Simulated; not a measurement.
# Ga14Cs2, a composed functional: a self-consistent calculation at fixed positions

Program: an electronic-structure code (development build), plane waves with its own PAW datasets. The cell matches entry 1525536 of the Crystallography Open Database, at 0.989 times its volume per atom.

## Input

Lengths are in Å, energies in eV and positions fractional. Keys for the starting density, mixing and convergence are left out.

```yaml
crystal:
  lattice:
    - [3.29825418, 1.90424854, 9.64731375]
    - [-3.29825418, 1.90424854, 9.64731375]
    - [0.0, -3.80849709, 9.64731375]
  atoms:
    - { symbol: Ga, position: [0.4602, 0.4602, 0.4602] }
    - { symbol: Ga, position: [0.5398, 0.5398, 0.5398] }
    - { symbol: Ga, position: [0.2174, 0.7974, 0.2174] }
    - { symbol: Ga, position: [0.2174, 0.2174, 0.7974] }
    - { symbol: Ga, position: [0.7974, 0.2174, 0.2174] }
    - { symbol: Ga, position: [0.7826, 0.2026, 0.7826] }
    - { symbol: Ga, position: [0.2026, 0.7826, 0.7826] }
    - { symbol: Ga, position: [0.7826, 0.7826, 0.2026] }
    - { symbol: Ga, position: [0.8118, 0.4268, 0.8118] }
    - { symbol: Ga, position: [0.8118, 0.8118, 0.4268] }
    - { symbol: Ga, position: [0.4268, 0.8118, 0.8118] }
    - { symbol: Ga, position: [0.1882, 0.5732, 0.1882] }
    - { symbol: Ga, position: [0.5732, 0.1882, 0.1882] }
    - { symbol: Ga, position: [0.1882, 0.1882, 0.5732] }
    - { symbol: Cs, position: [0.8047, 0.8047, 0.8047] }
    - { symbol: Cs, position: [0.1953, 0.1953, 0.1953] }
kpoints:
  mp_grid: { grid: [3, 3, 3], shift: [0.0, 0.0, 0.0] }
magnetization:
  spin_polarized: false
scf:
  occupations: { method: gaussian, width: 0.0191 }
  lower_state_search: "off"
hamiltonian:
  pseudopotentials: { kind: paw }
  xc: { exchange: { slater: 0.77, pbe: 0.23 }, correlation: vwn5 }
basis:
  ecutwfc: 420
```

## Result

- Free energy: -63376.4963 eV per cell, -3961.0310 eV per atom (its zero depends on the PAW datasets)
- Energy extrapolated to zero smearing: -63376.4951 eV per cell
- Valence electrons: 200
- k-points at the start of the run: 6
- Spin: not polarised

Electrons near each atom are the smooth valence density's integral over a sphere (radii in Å: Ga 1.40, Cs 1.40). The spheres may overlap, only waves up to 11 Å⁻¹ are summed, and the values aren't ionic charges.

| Atom | Electrons |
|---|---|
| Ga 1 | 12.12 |
| Ga 2 | 12.12 |
| Ga 3 | 12.00 |
| Ga 4 | 12.00 |
| Ga 5 | 12.00 |
| Ga 6 | 12.00 |
| Ga 7 | 12.00 |
| Ga 8 | 12.00 |
| Ga 9 | 12.26 |
| Ga 10 | 12.26 |
| Ga 11 | 12.26 |
| Ga 12 | 12.26 |
| Ga 13 | 12.26 |
| Ga 14 | 12.26 |
| Cs 15 | 6.75 |
| Cs 16 | 6.75 |

Long-wave Fourier components of the smooth valence density, as its integral over the cell times exp(-iG·r), in electrons:

| h k l | d, Å | Re | Im |
|---|---|---|---|
| 1 1 1 | 9.647 | 47.5 | 0.00 |
| 0 1 0 | 5.605 | -5.21 | 0.00 |
| 1 0 0 | 5.605 | -5.21 | 0.00 |
| 0 0 1 | 5.605 | -5.21 | 0.00 |
| 1 1 0 | 5.314 | 22.1 | 0.00 |
| 0 1 1 | 5.314 | 22.1 | 0.00 |
| 1 0 1 | 5.314 | 22.1 | 0.00 |
| 2 2 2 | 4.824 | -4.56 | 0.00 |
| 1 2 1 | 4.484 | 0.51 | 0.00 |
| 2 1 1 | 4.484 | 0.51 | 0.00 |
| 1 1 2 | 4.484 | 0.51 | 0.00 |
| 2 2 1 | 4.066 | -26.7 | 0.00 |
| 1 2 2 | 4.066 | -26.7 | 0.00 |
| 2 1 2 | 4.066 | -26.7 | 0.00 |

This state isn't known to be the ground state.
